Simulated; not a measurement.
# Ir2Sn8Li2, a composed functional: a self-consistent calculation at fixed positions

Program: an electronic-structure code (development build), plane waves with its own PAW datasets. The cell matches entry 1536693 of the Crystallography Open Database, at 0.982 times its volume per atom.

## Input

Lengths are in Å, energies in eV and positions fractional. Keys for the starting density, mixing and convergence are left out.

```yaml
crystal:
  lattice:
    - [-3.26667038, 3.26667038, 5.6175559]
    - [3.26667038, -3.26667038, 5.6175559]
    - [3.26667038, 3.26667038, -5.6175559]
  atoms:
    - { symbol: Ir, position: [0.25, 0.25, 0.0] }
    - { symbol: Ir, position: [0.75, 0.75, 0.0] }
    - { symbol: Sn, position: [0.70742, 0.5237, 0.5] }
    - { symbol: Sn, position: [0.5237, 0.0237, 0.81628] }
    - { symbol: Sn, position: [0.0237, 0.20742, 0.5] }
    - { symbol: Sn, position: [0.20742, 0.70742, 0.18372] }
    - { symbol: Sn, position: [0.79258, 0.29258, 0.81628] }
    - { symbol: Sn, position: [0.9763, 0.79258, 0.5] }
    - { symbol: Sn, position: [0.4763, 0.9763, 0.18372] }
    - { symbol: Sn, position: [0.29258, 0.4763, 0.5] }
    - { symbol: Li, position: [0.0, 0.0, 0.0] }
    - { symbol: Li, position: [0.5, 0.5, 0.0] }
kpoints:
  mp_grid: { grid: [3, 3, 4], shift: [0.0, 0.0, 0.0] }
magnetization:
  spin_polarized: false
scf:
  occupations: { method: fermi_dirac }
  lower_state_search: "off"
hamiltonian:
  pseudopotentials: { kind: paw }
  xc: { exchange: b88, correlation: pbe }
basis:
  ecutwfc: 420
```

## Result

- Free energy: -72717.0618 eV per cell, -6059.7551 eV per atom (its zero depends on the PAW datasets)
- Energy extrapolated to zero smearing: -72717.0313 eV per cell
- Valence electrons: 152
- k-points at the start of the run: 14
- Spin: not polarised

Electrons near each atom are the smooth valence density's integral over a sphere (radii in Å: Ir 1.40, Sn 1.40, Li 1.40). The spheres may overlap, only waves up to 11 Å⁻¹ are summed, and the values aren't ionic charges.

| Atom | Electrons |
|---|---|
| Ir 1 | 16.07 |
| Ir 2 | 16.07 |
| Sn 3 | 12.34 |
| Sn 4 | 12.35 |
| Sn 5 | 12.34 |
| Sn 6 | 12.35 |
| Sn 7 | 12.35 |
| Sn 8 | 12.34 |
| Sn 9 | 12.35 |
| Sn 10 | 12.34 |
| Li 11 | 2.91 |
| Li 12 | 2.91 |

Long-wave Fourier components of the smooth valence density, as its integral over the cell times exp(-iG·r), in electrons:

| h k l | d, Å | Re | Im |
|---|---|---|---|
| 1 1 -1 | 5.618 | -35.0 | 0.00 |
| 0 0 1 | 4.620 | 5.83 | 0.00 |
| 1 -1 0 | 4.620 | 5.82 | 0.00 |
| 0 2 -1 | 3.568 | -16.5 | 0.00 |
| 1 1 0 | 3.568 | -16.5 | 0.00 |
| 1 1 -2 | 3.568 | -16.5 | 0.00 |
| 2 0 -1 | 3.568 | -16.5 | 0.00 |
| 1 -1 1 | 3.267 | -2.60 | 0.00 |
| 1 -1 -1 | 3.267 | -2.60 | 0.00 |
| 0 1 1 | 2.828 | 31.5 | 0.00 |
| 0 1 -2 | 2.828 | -31.5 | 0.00 |
| 1 0 1 | 2.828 | -31.5 | 0.00 |
| 1 0 -2 | 2.828 | 31.5 | 0.00 |
| 1 -2 0 | 2.828 | -31.5 | 0.00 |

This state isn't known to be the ground state.
